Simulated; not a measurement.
# Zr10Sn6, PBE: a self-consistent calculation at fixed positions

Program: an electronic-structure code (development build), plane waves with its own PAW datasets. The cell is a known structure type with other elements put in, then strained and with its atoms displaced. It was generated, and needn't be a real material.

## Input

Lengths are in Å, energies in eV and positions fractional. Keys for the starting density, mixing and convergence are left out.

```yaml
crystal:
  lattice:
    - [8.207463, 0.086435, -0.02648]
    - [-4.028877, 7.160773, -0.038936]
    - [-0.019203, -0.043691, 6.118749]
  atoms:
    - { symbol: Zr, position: [0.255763, 0.012978, 0.24907] }
    - { symbol: Zr, position: [0.230871, 0.23978, 0.751778] }
    - { symbol: Zr, position: [0.99669, 0.205775, 0.262156] }
    - { symbol: Zr, position: [0.752597, 0.966895, 0.753049] }
    - { symbol: Zr, position: [0.752328, 0.751076, 0.260892] }
    - { symbol: Zr, position: [0.996754, 0.749093, 0.775294] }
    - { symbol: Zr, position: [0.328366, 0.653151, 0.97544] }
    - { symbol: Zr, position: [0.665871, 0.314865, 0.486419] }
    - { symbol: Zr, position: [0.65595, 0.325888, 0.997983] }
    - { symbol: Zr, position: [0.338792, 0.656674, 0.503902] }
    - { symbol: Sn, position: [0.59943, 0.996817, 0.23789] }
    - { symbol: Sn, position: [0.595072, 0.609031, 0.737473] }
    - { symbol: Sn, position: [0.000395, 0.576865, 0.236264] }
    - { symbol: Sn, position: [0.400928, 0.998794, 0.717627] }
    - { symbol: Sn, position: [0.396596, 0.403294, 0.264955] }
    - { symbol: Sn, position: [0.998542, 0.389956, 0.752648] }
kpoints:
  mp_grid: { grid: [3, 3, 3], shift: [0.5, 0.0, 0.0] }
magnetization:
  spin_polarized: false
scf:
  occupations: { method: fermi_dirac }
  lower_state_search: "off"
hamiltonian:
  pseudopotentials: { kind: paw }
  xc: pbe
basis:
  ecutwfc: 420
```

## Result

- Free energy: -77990.1490 eV per cell, -4874.3843 eV per atom (its zero depends on the PAW datasets)
- Energy extrapolated to zero smearing: -77989.9022 eV per cell
- Valence electrons: 204
- k-points at the start of the run: 14
- Spin: not polarised

Electrons near each atom are the smooth valence density's integral over a sphere (radii in Å: Zr 1.40, Sn 1.40). The spheres may overlap, only waves up to 11 Å⁻¹ are summed, and the values aren't ionic charges.

| Atom | Electrons |
|---|---|
| Zr 1 | 9.93 |
| Zr 2 | 9.95 |
| Zr 3 | 9.93 |
| Zr 4 | 10.00 |
| Zr 5 | 9.93 |
| Zr 6 | 9.90 |
| Zr 7 | 10.18 |
| Zr 8 | 10.14 |
| Zr 9 | 10.09 |
| Zr 10 | 10.23 |
| Sn 11 | 12.60 |
| Sn 12 | 12.69 |
| Sn 13 | 12.49 |
| Sn 14 | 12.55 |
| Sn 15 | 12.62 |
| Sn 16 | 12.57 |

Long-wave Fourier components of the smooth valence density, as its integral over the cell times exp(-iG·r), in electrons:

| h k l | d, Å | Re | Im |
|---|---|---|---|
| 0 1 0 | 7.202 | -12.3 | -0.92 |
| 1 0 0 | 7.195 | -15.2 | -0.30 |
| 1 -1 0 | 7.067 | -9.93 | 5.21 |
| 0 0 1 | 6.118 | -1.96 | 0.83 |
| 0 1 -1 | 4.696 | 3.44 | 2.99 |
| 1 0 -1 | 4.690 | 2.95 | 0.19 |
| 1 0 1 | 4.632 | 6.18 | 1.57 |
| 0 1 1 | 4.630 | -6.37 | 0.56 |
| 1 -1 1 | 4.630 | -4.03 | -1.19 |
| 1 -1 -1 | 4.622 | 0.69 | -1.75 |
| 1 1 0 | 4.182 | -11.8 | -0.07 |
| 1 -2 0 | 4.107 | -3.21 | -3.92 |
| 2 -1 0 | 4.103 | -7.53 | 0.40 |
| 0 2 0 | 3.601 | 2.83 | -3.67 |

This state isn't known to be the ground state.
